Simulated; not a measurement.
# S4Be4O16Zr, a composed functional: a self-consistent calculation at fixed positions

Program: an electronic-structure code (development build), plane waves with its own PAW datasets. The cell is a crystal's, with a point defect. It was generated, and needn't be a real material.

## Input

Lengths are in Å, energies in eV and positions fractional. Keys for the starting density, mixing and convergence are left out.

```yaml
crystal:
  lattice:
    - [2.364979, 2.249849, 3.659217]
    - [7.063365, -2.436677, -3.517098]
    - [2.162365, 6.87626, -3.609826]
  atoms:
    - { symbol: S, position: [0.006829, 0.987587, 0.997884] }
    - { symbol: S, position: [0.471988, 0.494517, 0.996742] }
    - { symbol: S, position: [0.740298, 0.246134, 0.49895] }
    - { symbol: S, position: [0.241075, 0.735069, 0.499098] }
    - { symbol: Be, position: [0.221334, 0.064969, 0.636797] }
    - { symbol: Be, position: [0.68124, 0.574172, 0.603209] }
    - { symbol: Be, position: [0.894738, 0.292223, 0.135862] }
    - { symbol: Be, position: [0.396484, 0.808194, 0.121254] }
    - { symbol: O, position: [0.675775, 0.328817, 0.058413] }
    - { symbol: O, position: [0.124755, 0.827365, 0.039911] }
    - { symbol: O, position: [0.962334, 0.076279, 0.554513] }
    - { symbol: O, position: [0.372957, 0.591673, 0.543646] }
    - { symbol: O, position: [0.766268, 0.35037, 0.633738] }
    - { symbol: O, position: [0.249594, 0.864936, 0.612031] }
    - { symbol: O, position: [0.002865, 0.099963, 0.102494] }
    - { symbol: O, position: [0.43913, 0.622674, 0.13793] }
    - { symbol: O, position: [0.153207, 0.108251, 0.808922] }
    - { symbol: O, position: [0.669085, 0.605226, 0.837222] }
    - { symbol: O, position: [0.909889, 0.341719, 0.318384] }
    - { symbol: O, position: [0.435017, 0.820565, 0.335899] }
    - { symbol: O, position: [0.443762, 0.182274, 0.517233] }
    - { symbol: O, position: [0.940157, 0.714864, 0.493152] }
    - { symbol: O, position: [0.204447, 0.434283, 0.991749] }
    - { symbol: O, position: [0.657462, 0.941386, 0.998757] }
    - { symbol: Zr, position: [0.86776, 0.66636, 0.183633] }
kpoints:
  mp_grid: { grid: [4, 3, 3], shift: [0.0, 0.5, 0.5] }
magnetization:
  spin_polarized: false
scf:
  occupations: { method: fermi_dirac, width: 0.0132 }
  lower_state_search: "off"
hamiltonian:
  pseudopotentials: { kind: paw }
  xc:
    exchange: { pbe: { weight: 1.0, kappa: 0.636, mu: 0.1959 } }
    correlation: { pbe: { weight: 1.0, beta: 0.0528 } }
basis:
  ecutwfc: 420
```

## Result

- Free energy: -17168.4659 eV per cell, -686.7386 eV per atom (its zero depends on the PAW datasets)
- Energy extrapolated to zero smearing: -17168.4602 eV per cell
- Valence electrons: 140
- k-points at the start of the run: 19
- Spin: not polarised

Electrons near each atom are the smooth valence density's integral over a sphere (radii in Å: S 1.32, Be 1.31, O 0.95, Zr 1.40). The spheres may overlap, only waves up to 11 Å⁻¹ are summed, and the values aren't ionic charges.

| Atom | Electrons |
|---|---|
| S 1 | 9.18 |
| S 2 | 8.44 |
| S 3 | 8.22 |
| S 4 | 10.12 |
| Be 5 | 5.65 |
| Be 6 | 2.78 |
| Be 7 | 4.80 |
| Be 8 | 4.39 |
| O 9 | 5.82 |
| O 10 | 6.17 |
| O 11 | 5.66 |
| O 12 | 6.09 |
| O 13 | 5.84 |
| O 14 | 5.91 |
| O 15 | 6.14 |
| O 16 | 5.89 |
| O 17 | 5.80 |
| O 18 | 5.76 |
| O 19 | 5.84 |
| O 20 | 5.91 |
| O 21 | 5.96 |
| O 22 | 5.95 |
| O 23 | 6.02 |
| O 24 | 5.69 |
| Zr 25 | 10.45 |

Long-wave Fourier components of the smooth valence density, as its integral over the cell times exp(-iG·r), in electrons:

| h k l | d, Å | Re | Im |
|---|---|---|---|
| 0 1 0 | 8.118 | -3.52 | 10.4 |
| 0 0 1 | 7.792 | 4.05 | -8.45 |
| 0 1 1 | 6.205 | 7.15 | 9.00 |
| 0 1 -1 | 5.177 | -12.5 | -4.42 |
| 1 0 0 | 4.804 | 8.00 | 2.50 |
| 1 0 1 | 4.503 | 8.69 | 0.79 |
| 1 -1 0 | 4.276 | 1.71 | -4.84 |
| 0 2 0 | 4.059 | -8.97 | -7.52 |
| 1 1 0 | 4.006 | 27.0 | -16.2 |
| 1 1 1 | 3.996 | -0.13 | 7.00 |
| 0 2 1 | 3.897 | 24.4 | 19.8 |
| 0 0 2 | 3.896 | 33.2 | -23.8 |
| 1 -1 1 | 3.883 | 27.4 | 16.1 |
| 0 1 2 | 3.787 | 7.12 | -1.71 |

This state isn't known to be the ground state.
